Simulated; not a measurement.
# S6Ag2Cl2Sb4, r2SCAN: a self-consistent calculation at fixed positions

Program: an electronic-structure code (development build), plane waves with its own PAW datasets. The cell is a known structure type with other elements put in, at an estimated volume. It was generated, and needn't be a real material.

## Input

Lengths are in Å, energies in eV and positions fractional. Keys for the starting density, mixing and convergence are left out.

```yaml
crystal:
  lattice:
    - [7.561186, 0.0, 0.0]
    - [0.0, 3.894035, 0.0]
    - [-2.404321, 0.0, 10.267]
  atoms:
    - { symbol: S, position: [0.04252, 0.25, 0.14656] }
    - { symbol: S, position: [0.95748, 0.75, 0.85344] }
    - { symbol: Ag, position: [0.05921, 0.25, 0.40581] }
    - { symbol: Ag, position: [0.94079, 0.75, 0.59419] }
    - { symbol: S, position: [0.6827, 0.25, 0.58521] }
    - { symbol: S, position: [0.3173, 0.75, 0.41479] }
    - { symbol: S, position: [0.1993, 0.25, 0.66085] }
    - { symbol: S, position: [0.8007, 0.75, 0.33915] }
    - { symbol: Cl, position: [0.59583, 0.25, 0.8966] }
    - { symbol: Cl, position: [0.40417, 0.75, 0.1034] }
    - { symbol: Sb, position: [0.53801, 0.25, 0.34548] }
    - { symbol: Sb, position: [0.46199, 0.75, 0.65452] }
    - { symbol: Sb, position: [0.18535, 0.25, 0.9271] }
    - { symbol: Sb, position: [0.81465, 0.75, 0.0729] }
kpoints:
  mp_grid: { grid: [3, 5, 2], shift: [0.0, 0.0, 0.0] }
magnetization:
  spin_polarized: false
scf:
  occupations: { method: fermi_dirac, width: 0.0783 }
  lower_state_search: "off"
hamiltonian:
  pseudopotentials: { kind: paw }
  xc: r2scan
basis:
  ecutwfc: 500
```

## Result

- Free energy: -48811.6353 eV per cell, -3486.5454 eV per atom (its zero depends on the PAW datasets)
- Energy extrapolated to zero smearing: -48811.6346 eV per cell
- Valence electrons: 148
- k-points at the start of the run: 12
- Spin: not polarised

Electrons near each atom are the smooth valence density's integral over a sphere (radii in Å: S 1.32, Ag 1.40, Cl 1.28, Sb 1.40). The spheres may overlap, only waves up to 11 Å⁻¹ are summed, and the values aren't ionic charges.

| Atom | Electrons |
|---|---|
| S 1 | 5.32 |
| S 2 | 5.32 |
| Ag 3 | 18.00 |
| Ag 4 | 18.00 |
| S 5 | 5.35 |
| S 6 | 5.35 |
| S 7 | 5.31 |
| S 8 | 5.31 |
| Cl 9 | 6.21 |
| Cl 10 | 6.21 |
| Sb 11 | 12.87 |
| Sb 12 | 12.87 |
| Sb 13 | 12.84 |
| Sb 14 | 12.84 |

Long-wave Fourier components of the smooth valence density, as its integral over the cell times exp(-iG·r), in electrons:

| h k l | d, Å | Re | Im |
|---|---|---|---|
| 0 0 1 | 10.267 | -19.2 | 0.00 |
| 1 0 0 | 7.362 | 16.0 | 0.00 |
| 1 0 -1 | 6.757 | -9.24 | 0.00 |
| 1 0 1 | 5.426 | 1.42 | 0.00 |
| 0 0 2 | 5.133 | 19.2 | 0.00 |
| 1 0 -2 | 4.750 | 3.58 | 0.00 |
| 1 0 2 | 3.822 | 29.2 | 0.00 |
| 2 0 -1 | 3.747 | -23.7 | 0.00 |
| 2 0 0 | 3.681 | 24.1 | 0.00 |
| 0 1 1 | 3.641 | -14.4 | 0.00 |
| 0 1 -1 | 3.641 | 14.4 | 0.00 |
| 1 1 0 | 3.442 | -20.6 | 0.00 |
| 1 -1 0 | 3.442 | 20.6 | 0.00 |
| 0 0 3 | 3.422 | 25.9 | 0.00 |

This state isn't known to be the ground state.
